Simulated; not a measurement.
# Si2S2Fe2, PBE0: a self-consistent calculation at fixed positions

Program: an electronic-structure code (development build), plane waves with its own PAW datasets. The cell is a known structure type with other elements put in, at an estimated volume. It was generated, and needn't be a real material.

## Input

Lengths are in Å, energies in eV and positions fractional. Keys for the starting density, mixing and convergence are left out.

```yaml
crystal:
  lattice:
    - [3.451246, 0.0, 0.0]
    - [0.0, 3.451246, 0.0]
    - [0.0, 0.0, 7.845508]
  atoms:
    - { symbol: Si, position: [0.0, 0.0, 0.0], spin: 0.0 }
    - { symbol: Si, position: [0.5, 0.5, 0.0], spin: 0.0 }
    - { symbol: S, position: [0.0, 0.5, 0.622], spin: 0.0 }
    - { symbol: S, position: [0.5, 0.0, 0.378], spin: 0.0 }
    - { symbol: Fe, position: [0.0, 0.5, 0.271], spin: 4.0 }
    - { symbol: Fe, position: [0.5, 0.0, 0.729], spin: 4.0 }
kpoints:
  mp_grid: { grid: [3, 3, 1], shift: [0, 0, 0] }
magnetization:
  spin_polarized: true
scf:
  occupations: { method: fermi_dirac }
hamiltonian:
  pseudopotentials: { kind: paw }
  xc: pbe0
basis:
  ecutwfc: 420
```

## Result

The hybrid ran on the mesh above. Its free energy and density were then corrected to a 5×5×3 mesh, by adding the change that a PBE run showed between the two meshes.

- Free energy: -12036.5380 eV per cell, -2006.0897 eV per atom (its zero depends on the PAW datasets)
- Valence electrons: 52
- Spin: collinear
- Total spin moment of the cell: about 8.8 μB

Electrons near each atom are the smooth valence density's integral over a sphere (radii in Å: Si 1.40, S 1.32, Fe 1.40). The spheres may overlap, only waves up to 11 Å⁻¹ are summed, and the values aren't ionic charges. The spin moments are the program's own, from other spheres that don't overlap.

| Atom | Electrons | Spin moment, μB |
|---|---|---|
| Si 1 | 3.57 | 0.10 |
| Si 2 | 3.57 | 0.10 |
| S 3 | 5.33 | 0.31 |
| S 4 | 5.33 | 0.31 |
| Fe 5 | 15.10 | 3.71 |
| Fe 6 | 15.10 | 3.71 |

Long-wave Fourier components of the smooth valence density, as its integral over the cell times exp(-iG·r), in electrons:

| h k l | d, Å | Re | Im |
|---|---|---|---|
| 0 0 1 | 7.846 | -5.03 | 0.00 |
| 0 0 2 | 3.923 | -20.6 | 0.00 |
| 0 1 1 | 3.159 | 0.00 | 19.0 |
| 0 1 -1 | 3.159 | 0.00 | -19.0 |
| 1 0 1 | 3.159 | 0.00 | -18.9 |
| 1 0 -1 | 3.159 | 0.00 | 18.9 |
| 0 0 3 | 2.615 | 11.9 | 0.00 |
| 0 1 2 | 2.591 | 0.00 | -1.37 |
| 0 1 -2 | 2.591 | 0.00 | 1.37 |
| 1 0 2 | 2.591 | 0.00 | 1.39 |
| 1 0 -2 | 2.591 | 0.00 | -1.39 |
| 1 1 0 | 2.440 | -22.2 | 0.00 |
| 1 -1 0 | 2.440 | -22.2 | 0.00 |
| 1 1 1 | 2.330 | 5.16 | 0.00 |

This state isn't known to be the ground state. A hybrid can settle in a wrong state on a partly filled d or f shell, so these values are doubtful.
